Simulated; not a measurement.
# YAuHo, PBE: a self-consistent calculation at fixed positions

Program: an electronic-structure code (development build), plane waves with its own PAW datasets. The cell is a known structure type with other elements put in, then strained and with its atoms displaced. It was generated, and needn't be a real material.

## Input

Lengths are in Å, energies in eV and positions fractional. Keys for the starting density, mixing and convergence are left out.

```yaml
crystal:
  lattice:
    - [-0.03435, 3.324429, 3.313788]
    - [3.299264, -0.010356, 3.289794]
    - [3.3091, 3.31027, -0.020191]
  atoms:
    - { symbol: "Y", position: [0.990116, 0.975773, 0.006446] }
    - { symbol: Au, position: [0.255032, 0.211725, 0.268472] }
    - { symbol: Ho, position: [0.507396, 0.517371, 0.448732] }
kpoints:
  mp_grid: { grid: [5, 5, 5], shift: [0.5, 0.0, 0.5] }
magnetization:
  spin_polarized: false
scf:
  occupations: { method: fermi_dirac }
  lower_state_search: "off"
hamiltonian:
  pseudopotentials: { kind: paw }
  xc: pbe
basis:
  ecutwfc: 420
```

## Result

- Free energy: -28315.7750 eV per cell, -9438.5917 eV per atom (its zero depends on the PAW datasets)
- Energy extrapolated to zero smearing: -28315.4483 eV per cell
- Valence electrons: 51
- k-points at the start of the run: 63
- Spin: not polarised

Electrons near each atom are the smooth valence density's integral over a sphere (radii in Å: Y 1.40, Au 1.40, Ho 1.40). The spheres may overlap, only waves up to 11 Å⁻¹ are summed, and the values aren't ionic charges.

| Atom | Electrons |
|---|---|
| Y 1 | 9.04 |
| Au 2 | 18.17 |
| Ho 3 | 19.17 |

Long-wave Fourier components of the smooth valence density, as its integral over the cell times exp(-iG·r), in electrons:

| h k l | d, Å | Re | Im |
|---|---|---|---|
| 1 0 0 | 3.860 | -9.46 | -12.9 |
| 0 0 1 | 3.838 | -9.84 | -19.1 |
| 0 1 0 | 3.823 | -5.62 | -10.8 |
| 1 1 1 | 3.807 | -10.1 | 12.4 |
| 1 0 1 | 3.322 | 7.19 | 5.97 |
| 0 1 1 | 3.321 | 7.33 | 2.13 |
| 1 1 0 | 3.312 | 7.54 | -3.66 |
| 1 0 -1 | 2.361 | 23.2 | -2.94 |
| 1 -1 0 | 2.357 | 23.6 | -2.04 |
| 2 1 1 | 2.347 | 23.6 | 2.76 |
| 0 1 -1 | 2.344 | 22.2 | -0.88 |
| 1 1 2 | 2.340 | 22.4 | 5.56 |
| 1 2 1 | 2.330 | 22.9 | 4.71 |
| 1 -1 -1 | 2.014 | -5.23 | 9.18 |

This state isn't known to be the ground state.
